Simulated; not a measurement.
# Sb2Te2I2, a composed functional: a self-consistent calculation at fixed positions

Program: an electronic-structure code (development build), plane waves with its own PAW datasets. The cell matches entry 1008205 of the Crystallography Open Database, at 1.007 times its volume per atom.

## Input

Lengths are in Å, energies in eV and positions fractional. Keys for the starting density, mixing and convergence are left out.

```yaml
crystal:
  lattice:
    - [7.588089, 0.0, 0.0]
    - [0.410098, 5.979354, 3.940835]
    - [-1.180975, -1.018147, 3.940835]
  atoms:
    - { symbol: Sb, position: [0.75337, 0.51507, 0.61913] }
    - { symbol: Sb, position: [0.24663, 0.48493, 0.38087] }
    - { symbol: Te, position: [0.09445, 0.25352, 0.92048] }
    - { symbol: Te, position: [0.90555, 0.74648, 0.07952] }
    - { symbol: I, position: [0.63647, 0.20036, 0.21804] }
    - { symbol: I, position: [0.36353, 0.79964, 0.78196] }
kpoints:
  mp_grid: { grid: [3, 3, 5], shift: [0.0, 0.5, 0.5] }
magnetization:
  spin_polarized: false
scf:
  occupations: { method: methfessel_paxton, width: 0.0649 }
  lower_state_search: "off"
hamiltonian:
  pseudopotentials: { kind: paw }
  xc: { exchange: { b88: 0.53, rpbe: 0.47 }, correlation: vwn5 }
basis:
  ecutwfc: 420
```

## Result

- Free energy: -42408.5928 eV per cell, -7068.0988 eV per atom (its zero depends on the PAW datasets)
- Energy extrapolated to zero smearing: -42408.5928 eV per cell
- Valence electrons: 96
- k-points at the start of the run: 23
- Spin: not polarised

Electrons near each atom are the smooth valence density's integral over a sphere (radii in Å: Sb 1.40, Te 1.40, I 1.40). The spheres may overlap, only waves up to 11 Å⁻¹ are summed, and the values aren't ionic charges.

| Atom | Electrons |
|---|---|
| Sb 1 | 12.95 |
| Sb 2 | 12.95 |
| Te 3 | 14.12 |
| Te 4 | 14.12 |
| I 5 | 15.12 |
| I 6 | 15.12 |

Long-wave Fourier components of the smooth valence density, as the integral over the cell of the density times exp(-iG·r), in electrons:

| h k l | d, Å | Re | Im |
|---|---|---|---|
| 1 0 0 | 7.203 | 4.21 | 0.00 |
| 0 1 0 | 6.775 | -17.5 | 0.00 |
| 1 1 0 | 5.357 | -3.29 | 0.00 |
| 1 -1 0 | 4.599 | -9.51 | 0.00 |
| 1 0 -1 | 3.941 | 3.12 | 0.00 |
| 0 1 1 | 3.941 | 3.12 | 0.00 |
| 0 0 1 | 3.851 | 9.31 | 0.00 |
| 1 -1 -1 | 3.848 | 9.30 | 0.00 |
| 2 0 0 | 3.602 | -15.3 | 0.00 |
| 2 1 0 | 3.401 | -22.4 | 0.00 |
| 0 2 0 | 3.388 | -19.8 | 0.00 |
| 1 2 0 | 3.262 | 9.06 | 0.00 |
| 1 1 1 | 3.166 | 31.7 | 0.00 |
| 2 0 -1 | 3.164 | 31.7 | 0.00 |

This state isn't known to be the ground state.
